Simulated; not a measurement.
# Ga2Tl2, PBE: a self-consistent calculation at fixed positions

Program: an electronic-structure code (development build), plane waves with its own PAW datasets. The cell is a known structure type with other elements put in, then strained and with its atoms displaced. It was generated, and needn't be a real material.

## Input

Lengths are in Å, energies in eV and positions fractional. Keys for the starting density, mixing and convergence are left out.

```yaml
crystal:
  lattice:
    - [3.93676, 0.008344, 0.005505]
    - [-1.961154, 3.406289, -0.013397]
    - [0.008968, -0.020023, 6.420509]
  atoms:
    - { symbol: Ga, position: [0.63678, 0.313966, 0.008202] }
    - { symbol: Ga, position: [0.318546, 0.682374, 0.49555] }
    - { symbol: Tl, position: [0.674501, 0.338539, 0.383105] }
    - { symbol: Tl, position: [0.332602, 0.653872, 0.870863] }
kpoints:
  mp_grid: { grid: [5, 5, 3], shift: [0.5, 0.5, 0.5] }
magnetization:
  spin_polarized: false
scf:
  occupations: { method: fermi_dirac }
  lower_state_search: "off"
hamiltonian:
  pseudopotentials: { kind: paw }
  xc: pbe
basis:
  ecutwfc: 420
```

## Result

- Free energy: -30449.4013 eV per cell, -7612.3503 eV per atom (its zero depends on the PAW datasets)
- Energy extrapolated to zero smearing: -30449.3710 eV per cell
- Valence electrons: 52
- k-points at the start of the run: 38
- Spin: not polarised

Electrons near each atom are the smooth valence density's integral over a sphere (radii in Å: Ga 1.40, Tl 1.40). The spheres may overlap, only waves up to 11 Å⁻¹ are summed, and the values aren't ionic charges.

| Atom | Electrons |
|---|---|
| Ga 1 | 12.49 |
| Ga 2 | 12.63 |
| Tl 3 | 11.78 |
| Tl 4 | 11.72 |

Long-wave Fourier components of the smooth valence density, as its integral over the cell times exp(-iG·r), in electrons:

| h k l | d, Å | Re | Im |
|---|---|---|---|
| 0 0 1 | 6.420 | -0.62 | -0.33 |
| 1 0 0 | 3.416 | -17.8 | -1.30 |
| 0 1 0 | 3.410 | -16.3 | -0.28 |
| 1 -1 0 | 3.403 | -18.0 | -1.03 |
| 0 0 2 | 3.210 | 19.1 | 14.3 |
| 0 1 -1 | 3.020 | 8.47 | -8.25 |
| 1 0 -1 | 3.017 | -10.8 | 6.41 |
| 1 0 1 | 3.015 | 6.42 | 6.47 |
| 1 -1 1 | 3.014 | -6.17 | -5.72 |
| 0 1 1 | 3.004 | -8.01 | -8.48 |
| 1 -1 -1 | 3.000 | 11.2 | -6.92 |
| 0 1 -2 | 2.345 | -5.33 | 4.59 |
| 1 -1 2 | 2.342 | -9.91 | -6.32 |
| 1 0 -2 | 2.340 | -9.32 | 3.85 |

This state isn't known to be the ground state.
